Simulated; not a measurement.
# Y2As2O8, r2SCAN: a self-consistent calculation at fixed positions

Program: an electronic-structure code (development build), plane waves with its own PAW datasets. The cell is a slab in vacuum. It was generated, and needn't be a real material.

## Input

Lengths are in Å, energies in eV and positions fractional. Keys for the starting density, mixing and convergence are left out.

```yaml
crystal:
  lattice:
    - [5.852629, 0.0, 0.0]
    - [-2.37693, -5.347194, 0.0]
    - [0.0, 0.0, 21.04808321]
  atoms:
    - { symbol: "Y", position: [0.195051, 0.205921, 0.47869193] }
    - { symbol: "Y", position: [0.186858, 0.688577, 0.59616275] }
    - { symbol: As, position: [0.696797, 0.694582, 0.47933558] }
    - { symbol: As, position: [0.697959, 0.189087, 0.59081224] }
    - { symbol: O, position: [0.421797, 0.590445, 0.51686433] }
    - { symbol: O, position: [0.409998, 0.086121, 0.55223423] }
    - { symbol: O, position: [0.591666, 0.422898, 0.43339856] }
    - { symbol: O, position: [0.092752, 0.433516, 0.40511282] }
    - { symbol: O, position: [0.99376, 0.310907, 0.5540963] }
    - { symbol: O, position: [0.82108, 0.005898, 0.43539766] }
    - { symbol: O, position: [0.323103, 0.000289, 0.40383725] }
    - { symbol: O, position: [0.986027, 0.812482, 0.51874206] }
kpoints:
  mp_grid: { grid: [4, 4, 1], shift: [0.5, 0.5, 0.0] }
magnetization:
  spin_polarized: false
scf:
  occupations: { method: cold, width: 0.0501 }
  lower_state_search: "off"
hamiltonian:
  pseudopotentials: { kind: paw }
  xc: r2scan
efield:
  axis: 3
  dipole_correction: true
basis:
  ecutwfc: 500
```

## Result

- Free energy: -21988.1535 eV per cell, -1832.3461 eV per atom (its zero depends on the PAW datasets)
- Energy extrapolated to zero smearing: -21988.1536 eV per cell
- Valence electrons: 100
- k-points at the start of the run: 8
- Spin: not polarised

Electrons near each atom are the smooth valence density's integral over a sphere (radii in Å: Y 1.40, As 1.40, O 0.95). The spheres may overlap, only waves up to 11 Å⁻¹ are summed, and the values aren't ionic charges.

| Atom | Electrons |
|---|---|
| Y 1 | 9.17 |
| Y 2 | 8.80 |
| As 3 | 15.90 |
| As 4 | 14.91 |
| O 5 | 5.86 |
| O 6 | 5.77 |
| O 7 | 5.62 |
| O 8 | 5.21 |
| O 9 | 5.80 |
| O 10 | 5.53 |
| O 11 | 5.20 |
| O 12 | 5.78 |

Long-wave Fourier components of the smooth valence density, as its integral over the cell times exp(-iG·r), in electrons:

| h k l | d, Å | Re | Im |
|---|---|---|---|
| 0 0 1 | 21.048 | -90.7 | 4.20 |
| 0 0 2 | 10.524 | 66.1 | -6.25 |
| 0 0 3 | 7.016 | -35.0 | 5.31 |
| 1 0 0 | 5.348 | -1.07 | 4.39 |
| 0 1 0 | 5.347 | 0.95 | -5.46 |
| 0 0 4 | 5.262 | 7.10 | -2.11 |
| 1 0 1 | 5.183 | -1.10 | -4.64 |
| 1 0 -1 | 5.183 | 3.39 | -4.32 |
| 0 1 1 | 5.183 | 1.68 | 5.05 |
| 0 1 -1 | 5.183 | -2.63 | 2.53 |
| 1 -1 0 | 4.907 | -0.08 | 0.95 |
| 1 -1 1 | 4.779 | -4.26 | -14.4 |
| 1 -1 -1 | 4.779 | -3.35 | 12.6 |
| 1 0 2 | 4.768 | 1.38 | 4.58 |

This state isn't known to be the ground state.
